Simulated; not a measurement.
# Co4C2, a composed functional: a self-consistent calculation at fixed positions

Program: an electronic-structure code (development build), plane waves with its own PAW datasets. The cell matches entry 1528415 of the Crystallography Open Database, at 1.015 times its volume per atom.

## Input

Lengths are in Å, energies in eV and positions fractional. Keys for the starting density, mixing and convergence are left out.

```yaml
crystal:
  lattice:
    - [2.911467, 0.0, 0.0]
    - [0.0, 4.468859, 0.0]
    - [0.0, 0.0, 4.392678]
  atoms:
    - { symbol: Co, position: [0.0, 0.347, 0.258] }
    - { symbol: Co, position: [0.5, 0.153, 0.758] }
    - { symbol: Co, position: [0.0, 0.653, 0.742] }
    - { symbol: Co, position: [0.5, 0.847, 0.242] }
    - { symbol: C, position: [0.0, 0.0, 0.0] }
    - { symbol: C, position: [0.5, 0.5, 0.5] }
kpoints:
  mp_grid: { grid: [6, 4, 4], shift: [0.0, 0.0, 0.0] }
magnetization:
  spin_polarized: false
scf:
  occupations: { method: fermi_dirac }
  lower_state_search: "off"
hamiltonian:
  pseudopotentials: { kind: paw }
  xc: { exchange: { slater: 0.45, rpbe: 0.55 }, correlation: pbe }
basis:
  ecutwfc: 420
```

## Result

- Free energy: -20840.3443 eV per cell, -3473.3907 eV per atom (its zero depends on the PAW datasets)
- Energy extrapolated to zero smearing: -20840.2453 eV per cell
- Valence electrons: 76
- k-points at the start of the run: 36
- Spin: not polarised

Electrons near each atom are the smooth valence density's integral over a sphere (radii in Å: Co 1.39, C 1.06). The spheres may overlap, only waves up to 11 Å⁻¹ are summed, and the values aren't ionic charges.

| Atom | Electrons |
|---|---|
| Co 1 | 17.40 |
| Co 2 | 17.40 |
| Co 3 | 17.40 |
| Co 4 | 17.40 |
| C 5 | 4.11 |
| C 6 | 4.11 |

Long-wave Fourier components of the smooth valence density, as its integral over the cell times exp(-iG·r), in electrons:

| h k l | d, Å | Re | Im |
|---|---|---|---|
| 0 1 1 | 3.133 | 6.24 | 0.00 |
| 0 1 -1 | 3.133 | 6.24 | 0.00 |
| 1 1 0 | 2.439 | -21.9 | 0.00 |
| 1 -1 0 | 2.439 | -21.9 | 0.00 |
| 1 0 1 | 2.427 | 1.20 | 0.00 |
| 1 0 -1 | 2.427 | 1.20 | 0.00 |
| 0 2 0 | 2.234 | -11.3 | 0.00 |
| 0 0 2 | 2.196 | -38.0 | 0.00 |
| 1 1 1 | 2.133 | -33.0 | 0.00 |
| 1 1 -1 | 2.133 | 33.0 | 0.00 |
| 1 -1 1 | 2.133 | 33.0 | 0.00 |
| 1 -1 -1 | 2.133 | -33.0 | 0.00 |
| 0 2 1 | 1.992 | 35.6 | 0.00 |
| 0 2 -1 | 1.992 | -35.6 | 0.00 |

This state isn't known to be the ground state.
